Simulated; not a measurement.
# Ag4Se6K2, PBE: a self-consistent calculation at fixed positions

Program: an electronic-structure code (development build), plane waves with its own PAW datasets. The cell is a known structure type with other elements put in, then strained and with its atoms displaced. It was generated, and needn't be a real material.

## Input

Lengths are in Å, energies in eV and positions fractional. Keys for the starting density, mixing and convergence are left out.

```yaml
crystal:
  lattice:
    - [7.657554, -0.007229, 0.005467]
    - [-3.835037, 6.662408, -0.002346]
    - [-3.825888, 2.223615, 6.970614]
  atoms:
    - { symbol: Ag, position: [0.019485, 0.487937, 0.525518] }
    - { symbol: Ag, position: [0.469191, 0.955257, 0.516142] }
    - { symbol: Ag, position: [0.014679, 0.995004, 0.515894] }
    - { symbol: Se, position: [0.726829, 0.259201, 0.702387] }
    - { symbol: Se, position: [0.704881, 0.750878, 0.683592] }
    - { symbol: Se, position: [0.246925, 0.275691, 0.68274] }
    - { symbol: Se, position: [0.284704, 0.736483, 0.30934] }
    - { symbol: Se, position: [0.769552, 0.712574, 0.335984] }
    - { symbol: Se, position: [0.275938, 0.218392, 0.327892] }
    - { symbol: K, position: [0.695195, 0.296199, 0.082943] }
    - { symbol: K, position: [0.309469, 0.723753, 0.881413] }
    - { symbol: Ag, position: [0.500002, 0.503652, 0.494869] }
kpoints:
  mp_grid: { grid: [3, 3, 3], shift: [0.0, 0.0, 0.0] }
magnetization:
  spin_polarized: false
scf:
  occupations: { method: fermi_dirac }
  lower_state_search: "off"
hamiltonian:
  pseudopotentials: { kind: paw }
  xc: pbe
basis:
  ecutwfc: 420
```

## Result

- Free energy: -66254.1115 eV per cell, -5521.1760 eV per atom (its zero depends on the PAW datasets)
- Energy extrapolated to zero smearing: -66253.9621 eV per cell
- Valence electrons: 190
- k-points at the start of the run: 14
- Spin: not polarised

Electrons near each atom are the smooth valence density's integral over a sphere (radii in Å: Ag 1.40, Se 1.40, K 1.40). The spheres may overlap, only waves up to 11 Å⁻¹ are summed, and the values aren't ionic charges.

| Atom | Electrons |
|---|---|
| Ag 1 | 18.10 |
| Ag 2 | 18.20 |
| Ag 3 | 18.14 |
| Se 4 | 14.88 |
| Se 5 | 15.02 |
| Se 6 | 15.06 |
| Se 7 | 15.03 |
| Se 8 | 14.99 |
| Se 9 | 14.98 |
| K 10 | 7.79 |
| K 11 | 7.80 |
| Ag 12 | 18.44 |

Long-wave Fourier components of the smooth valence density, as its integral over the cell times exp(-iG·r), in electrons:

| h k l | d, Å | Re | Im |
|---|---|---|---|
| 0 0 1 | 6.973 | -93.2 | 8.77 |
| 0 1 0 | 6.345 | -8.75 | 4.62 |
| 1 -1 -1 | 6.330 | -12.5 | 0.67 |
| 1 0 0 | 6.325 | -14.7 | -7.15 |
| 0 1 1 | 5.617 | 17.4 | -6.50 |
| 1 -1 0 | 5.611 | 14.9 | 0.44 |
| 1 0 -1 | 5.598 | 16.8 | 7.60 |
| 0 1 -1 | 4.113 | -16.2 | -5.99 |
| 1 0 1 | 4.109 | -16.5 | 8.02 |
| 1 -1 -2 | 4.107 | -14.2 | -4.47 |
| 1 -2 -1 | 3.844 | -13.4 | 0.19 |
| 1 1 0 | 3.837 | -10.9 | -12.2 |
| 2 -1 -1 | 3.829 | -12.4 | -0.01 |
| 0 1 2 | 3.543 | -23.7 | 2.22 |

This state isn't known to be the ground state.
